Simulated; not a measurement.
# Cs2O2I6, r2SCAN: a self-consistent calculation at fixed positions

Program: an electronic-structure code (development build), plane waves with its own PAW datasets. The cell is a known structure type with other elements put in, at an estimated volume. It was generated, and needn't be a real material.

## Input

Lengths are in Å, energies in eV and positions fractional. Keys for the starting density, mixing and convergence are left out.

```yaml
crystal:
  lattice:
    - [8.033796, 0.0, 0.0]
    - [-4.016898, 6.957474, 0.0]
    - [0.0, 0.0, 6.730297]
  atoms:
    - { symbol: Cs, position: [0.3333, 0.6667, 0.75] }
    - { symbol: Cs, position: [0.6666, 0.3333, 0.25] }
    - { symbol: O, position: [0.0, 0.0, 0.0] }
    - { symbol: O, position: [0.0, 0.0, 0.5] }
    - { symbol: I, position: [0.15948, 0.31895, 0.25] }
    - { symbol: I, position: [0.84053, 0.15948, 0.75] }
    - { symbol: I, position: [0.68105, 0.84053, 0.25] }
    - { symbol: I, position: [0.84052, 0.68105, 0.75] }
    - { symbol: I, position: [0.15947, 0.84052, 0.25] }
    - { symbol: I, position: [0.31895, 0.15947, 0.75] }
kpoints:
  mp_grid: { grid: [3, 3, 3], shift: [0.0, 0.0, 0.5] }
magnetization:
  spin_polarized: false
scf:
  occupations: { method: fermi_dirac }
  lower_state_search: "off"
hamiltonian:
  pseudopotentials: { kind: paw }
  xc: r2scan
total_charge: -1
basis:
  ecutwfc: 500
```

## Result

- Free energy: -57668.0892 eV per cell, -5766.8089 eV per atom (its zero depends on the PAW datasets)
- Energy extrapolated to zero smearing: -57667.9014 eV per cell
- Valence electrons: 133
- k-points at the start of the run: 8
- Spin: not polarised

Electrons near each atom are the smooth valence density's integral over a sphere (radii in Å: Cs 1.40, O 0.95, I 1.40). The spheres may overlap, only waves up to 11 Å⁻¹ are summed, and the values aren't ionic charges.

| Atom | Electrons |
|---|---|
| Cs 1 | 6.70 |
| Cs 2 | 6.70 |
| O 3 | 5.27 |
| O 4 | 5.27 |
| I 5 | 14.99 |
| I 6 | 14.99 |
| I 7 | 14.99 |
| I 8 | 14.99 |
| I 9 | 14.99 |
| I 10 | 14.99 |

Long-wave Fourier components of the smooth valence density, as its integral over the cell times exp(-iG·r), in electrons:

| h k l | d, Å | Re | Im |
|---|---|---|---|
| 0 1 0 | 6.957 | 24.4 | 0.00 |
| 1 0 0 | 6.957 | 24.4 | 0.00 |
| 1 -1 0 | 6.957 | 24.4 | 0.00 |
| 0 1 1 | 4.837 | 11.5 | 0.00 |
| 0 1 -1 | 4.837 | -11.5 | 0.00 |
| 1 0 1 | 4.837 | -11.5 | 0.00 |
| 1 0 -1 | 4.837 | 11.5 | 0.00 |
| 1 -1 1 | 4.837 | 11.5 | 0.00 |
| 1 -1 -1 | 4.837 | -11.5 | 0.00 |
| 1 1 0 | 4.017 | -5.25 | 0.00 |
| 1 -2 0 | 4.017 | -5.25 | 0.00 |
| 2 -1 0 | 4.017 | -5.25 | 0.01 |
| 0 2 0 | 3.479 | -28.1 | 0.00 |
| 2 0 0 | 3.479 | -28.1 | 0.00 |

This state isn't known to be the ground state.
